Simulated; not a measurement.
# As2Rh2La2, r2SCAN: a self-consistent calculation at fixed positions

Program: an electronic-structure code (development build), plane waves with its own PAW datasets. The cell is strained, with displaced atoms. It was generated, and needn't be a real material.

## Input

Lengths are in Å, energies in eV and positions fractional. Keys for the starting density, mixing and convergence are left out.

```yaml
crystal:
  lattice:
    - [0.056352, 3.953391, 0.012996]
    - [4.146312, 0.056352, 0.123311]
    - [1.881186, 1.981671, -7.227215]
  atoms:
    - { symbol: As, position: [0.037967, 0.017314, 0.994688] }
    - { symbol: As, position: [0.79239, 0.230585, 0.497839] }
    - { symbol: Rh, position: [0.164931, 0.151487, 0.663395] }
    - { symbol: Rh, position: [0.915437, 0.480527, 0.167629] }
    - { symbol: La, position: [0.560989, 0.547398, 0.848512] }
    - { symbol: La, position: [0.366351, 0.876319, 0.323161] }
kpoints:
  mp_grid: { grid: [5, 5, 3], shift: [0.0, 0.5, 0.0] }
magnetization:
  spin_polarized: false
scf:
  occupations: { method: fermi_dirac }
  lower_state_search: "off"
hamiltonian:
  pseudopotentials: { kind: paw }
  xc: r2scan
basis:
  ecutwfc: 500
```

## Result

- Free energy: -35095.4400 eV per cell, -5849.2400 eV per atom (its zero depends on the PAW datasets)
- Energy extrapolated to zero smearing: -35095.3924 eV per cell
- Valence electrons: 86
- k-points at the start of the run: 38
- Spin: not polarised

Electrons near each atom are the smooth valence density's integral over a sphere (radii in Å: As 1.40, Rh 1.40, La 1.40). The spheres may overlap, only waves up to 11 Å⁻¹ are summed, and the values aren't ionic charges.

| Atom | Electrons |
|---|---|
| As 1 | 14.66 |
| As 2 | 14.76 |
| Rh 3 | 16.75 |
| Rh 4 | 16.65 |
| La 5 | 8.31 |
| La 6 | 8.34 |

Long-wave Fourier components of the smooth valence density, as its integral over the cell times exp(-iG·r), in electrons:

| h k l | d, Å | Re | Im |
|---|---|---|---|
| 0 0 1 | 7.285 | 0.88 | -0.69 |
| 0 1 0 | 4.046 | 6.40 | -19.3 |
| 0 1 1 | 3.921 | 4.72 | 23.8 |
| 1 0 0 | 3.819 | 22.8 | 1.82 |
| 1 0 1 | 3.809 | 18.6 | -6.49 |
| 0 0 2 | 3.643 | 5.58 | -11.2 |
| 0 1 -1 | 3.248 | -12.3 | 3.42 |
| 1 0 -1 | 3.073 | -1.12 | 1.42 |
| 0 1 2 | 3.062 | 1.40 | -5.53 |
| 1 0 2 | 3.058 | 5.40 | -7.86 |
| 1 1 1 | 2.899 | 0.52 | 6.15 |
| 1 -1 0 | 2.820 | 1.44 | -3.04 |
| 1 1 0 | 2.737 | 9.12 | -25.1 |
| 1 -1 1 | 2.663 | 9.08 | 15.5 |

This state isn't known to be the ground state.
